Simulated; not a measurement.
# Te4Ce2Ni2, PBE +U: a self-consistent calculation at fixed positions

Program: an electronic-structure code (development build), plane waves with its own PAW datasets. The cell is a known structure type with other elements put in, then strained and with its atoms displaced. It was generated, and needn't be a real material.

## Input

Lengths are in Å, energies in eV and positions fractional. Keys for the starting density, mixing and convergence are left out.

```yaml
crystal:
  lattice:
    - [4.744334, -0.075005, 0.027531]
    - [2.520388, -9.542632, 0.015374]
    - [-0.027279, 0.000807, -4.657654]
  atoms:
    - { symbol: Te, position: [0.447719, 0.095372, 0.752318] }
    - { symbol: Te, position: [0.520665, 0.92707, 0.260965] }
    - { symbol: Ce, position: [0.129536, 0.784959, 0.764414] }
    - { symbol: Ce, position: [0.87903, 0.222216, 0.254426] }
    - { symbol: Te, position: [0.760869, 0.506599, 0.729831] }
    - { symbol: Te, position: [0.253892, 0.506136, 0.254794] }
    - { symbol: Ni, position: [0.340604, 0.363702, 0.766944] }
    - { symbol: Ni, position: [0.701316, 0.618534, 0.254877] }
kpoints:
  mp_grid: { grid: [4, 2, 4], shift: [0.5, 0.5, 0.0] }
magnetization:
  spin_polarized: true
scf:
  occupations: { method: fermi_dirac, width: 0.0284 }
hamiltonian:
  pseudopotentials: { kind: paw }
  xc: pbe
  hubbard:
    projectors: all-electron-ortho-atomic
    sites: [{ species: Ce, l: f, u_eff: 4.17 }]
basis:
  ecutwfc: 420
```

## Result

- Free energy: -52752.6899 eV per cell, -6594.0862 eV per atom (its zero depends on the PAW datasets)
- Energy extrapolated to zero smearing: -52752.6845 eV per cell
- Valence electrons: 124
- k-points at the start of the run: 16
- Spin: collinear
- Total spin moment of the cell: about 2.1 μB

Electrons near each atom are the smooth valence density's integral over a sphere (radii in Å: Te 1.40, Ce 1.40, Ni 1.38). The spheres may overlap, only waves up to 11 Å⁻¹ are summed, and the values aren't ionic charges. The spin moments are the program's own, from other spheres that don't overlap.

| Atom | Electrons | Spin moment, μB |
|---|---|---|
| Te 1 | 14.23 | -0.01 |
| Te 2 | 14.17 | -0.01 |
| Ce 3 | 9.19 | 1.04 |
| Ce 4 | 9.19 | 1.03 |
| Te 5 | 14.21 | 0.00 |
| Te 6 | 14.21 | 0.00 |
| Ni 7 | 17.58 | -0.01 |
| Ni 8 | 17.68 | 0.00 |

Long-wave Fourier components of the smooth valence density, as its integral over the cell times exp(-iG·r), in electrons:

| h k l | d, Å | Re | Im |
|---|---|---|---|
| 0 1 0 | 9.502 | -24.2 | -2.08 |
| 0 2 0 | 4.751 | 22.0 | -3.20 |
| 0 0 1 | 4.657 | -0.94 | -0.18 |
| 1 1 0 | 4.636 | -23.1 | -0.43 |
| 1 0 0 | 4.568 | -26.3 | -0.95 |
| 0 1 -1 | 4.182 | -19.8 | -2.15 |
| 0 1 1 | 4.182 | 21.1 | -0.44 |
| 1 2 0 | 3.855 | 8.20 | 0.33 |
| 1 -1 0 | 3.740 | 4.56 | -7.96 |
| 0 2 -1 | 3.326 | 12.2 | 7.20 |
| 0 2 1 | 3.326 | -17.2 | -3.93 |
| 1 1 -1 | 3.304 | 18.8 | 3.06 |
| 1 0 -1 | 3.280 | -17.3 | -1.05 |
| 1 1 1 | 3.267 | -17.3 | 3.79 |

This state isn't known to be the ground state. An open f shell has many self-consistent states, and a run often ends in a higher one.
